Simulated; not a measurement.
# Sc2OsC4, r2SCAN: a self-consistent calculation at fixed positions

Program: an electronic-structure code (development build), plane waves with its own PAW datasets. The cell is a crystal's, with a point defect. It was generated, and needn't be a real material.

## Input

Lengths are in Å, energies in eV and positions fractional. Keys for the starting density, mixing and convergence are left out.

```yaml
crystal:
  lattice:
    - [0.022667, 4.611604, -0.020511]
    - [3.422557, 0.016836, -0.006354]
    - [1.734411, 2.342511, -6.279579]
  atoms:
    - { symbol: Sc, position: [0.194495, 0.197899, 0.611377] }
    - { symbol: Sc, position: [0.806663, 0.805947, 0.38007] }
    - { symbol: Os, position: [0.00276, 0.518126, 0.992198] }
    - { symbol: C, position: [0.539863, 0.371668, 0.261461] }
    - { symbol: C, position: [0.210354, 0.37054, 0.258219] }
    - { symbol: C, position: [0.47037, 0.631523, 0.743089] }
    - { symbol: C, position: [0.784071, 0.626276, 0.748546] }
kpoints:
  mp_grid: { grid: [4, 6, 3], shift: [0.0, 0.5, 0.0] }
magnetization:
  spin_polarized: false
scf:
  occupations: { method: fermi_dirac }
  lower_state_search: "off"
hamiltonian:
  pseudopotentials: { kind: paw }
  xc: r2scan
basis:
  ecutwfc: 500
```

## Result

- Free energy: -16683.4319 eV per cell, -2383.3474 eV per atom (its zero depends on the PAW datasets)
- Energy extrapolated to zero smearing: -16683.3534 eV per cell
- Valence electrons: 54
- k-points at the start of the run: 36
- Spin: not polarised

Electrons near each atom are the smooth valence density's integral over a sphere (radii in Å: Sc 1.40, Os 1.40, C 1.06). The spheres may overlap, only waves up to 11 Å⁻¹ are summed, and the values aren't ionic charges.

| Atom | Electrons |
|---|---|
| Sc 1 | 9.68 |
| Sc 2 | 9.66 |
| Os 3 | 14.70 |
| C 4 | 3.85 |
| C 5 | 3.80 |
| C 6 | 3.93 |
| C 7 | 3.91 |

Long-wave Fourier components of the smooth valence density, as its integral over the cell times exp(-iG·r), in electrons:

| h k l | d, Å | Re | Im |
|---|---|---|---|
| 0 0 1 | 6.266 | -0.69 | 0.30 |
| 1 0 1 | 4.340 | 13.5 | 0.46 |
| 1 0 0 | 4.315 | 12.9 | -0.01 |
| 0 1 1 | 3.305 | -11.8 | 0.88 |
| 0 1 0 | 3.298 | -12.3 | 1.03 |
| 0 0 2 | 3.133 | 1.39 | 1.39 |
| 1 0 2 | 3.110 | 1.41 | -0.08 |
| 1 0 -1 | 3.082 | 1.66 | -0.08 |
| 1 1 1 | 2.761 | 7.90 | 0.70 |
| 1 -1 0 | 2.735 | 7.84 | -0.73 |
| 0 1 2 | 2.652 | -11.8 | -0.56 |
| 0 1 -1 | 2.643 | -11.3 | 1.77 |
| 1 1 2 | 2.534 | -15.5 | 0.16 |
| 1 1 0 | 2.519 | -15.8 | 0.85 |

This state isn't known to be the ground state.
